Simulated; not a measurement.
# La2, PBE: a self-consistent calculation at fixed positions

Program: an electronic-structure code (development build), plane waves with its own PAW datasets. The cell is a known structure type with other elements put in, at an estimated volume. It was generated, and needn't be a real material.

## Input

Lengths are in Å, energies in eV and positions fractional. Keys for the starting density, mixing and convergence are left out.

```yaml
crystal:
  lattice:
    - [3.790687, 0.0, 0.0]
    - [-1.895344, 3.282833, 0.0]
    - [0.0, 0.0, 12.216283]
  atoms:
    - { symbol: La, position: [0.33333, 0.66667, 0.25] }
    - { symbol: La, position: [0.66666, 0.33333, 0.75] }
kpoints:
  mp_grid: { grid: [6, 6, 2], shift: [0.0, 0.0, 0.0] }
magnetization:
  spin_polarized: false
scf:
  occupations: { method: fermi_dirac }
  lower_state_search: "off"
hamiltonian:
  pseudopotentials: { kind: paw }
  xc: pbe
basis:
  ecutwfc: 420
```

## Result

- Free energy: -12497.9066 eV per cell, -6248.9533 eV per atom (its zero depends on the PAW datasets)
- Energy extrapolated to zero smearing: -12497.7771 eV per cell
- Valence electrons: 22
- k-points at the start of the run: 14
- Spin: not polarised

Electrons near each atom are the smooth valence density's integral over a sphere (radii in Å: La 1.40). The spheres may overlap, only waves up to 11 Å⁻¹ are summed, and the values aren't ionic charges.

| Atom | Electrons |
|---|---|
| La 1 | 8.17 |
| La 2 | 8.17 |

Long-wave Fourier components of the smooth valence density, as its integral over the cell times exp(-iG·r), in electrons:

| h k l | d, Å | Re | Im |
|---|---|---|---|
| 0 0 2 | 6.108 | -16.6 | 0.00 |
| 0 1 0 | 3.283 | -4.36 | 0.00 |
| 1 0 0 | 3.283 | -4.36 | 0.00 |
| 1 -1 0 | 3.283 | -4.36 | 0.00 |
| 0 1 1 | 3.170 | 7.27 | 0.00 |
| 0 1 -1 | 3.170 | -7.27 | 0.00 |
| 1 -1 1 | 3.170 | 7.27 | 0.00 |
| 1 -1 -1 | 3.170 | -7.27 | 0.00 |
| 1 0 1 | 3.170 | -7.27 | 0.00 |
| 1 0 -1 | 3.170 | 7.27 | 0.00 |
| 0 0 4 | 3.054 | 8.84 | 0.00 |
| 0 1 2 | 2.892 | 3.71 | 0.00 |
| 0 1 -2 | 2.892 | 3.71 | 0.00 |
| 1 0 2 | 2.892 | 3.71 | 0.00 |

This state isn't known to be the ground state.
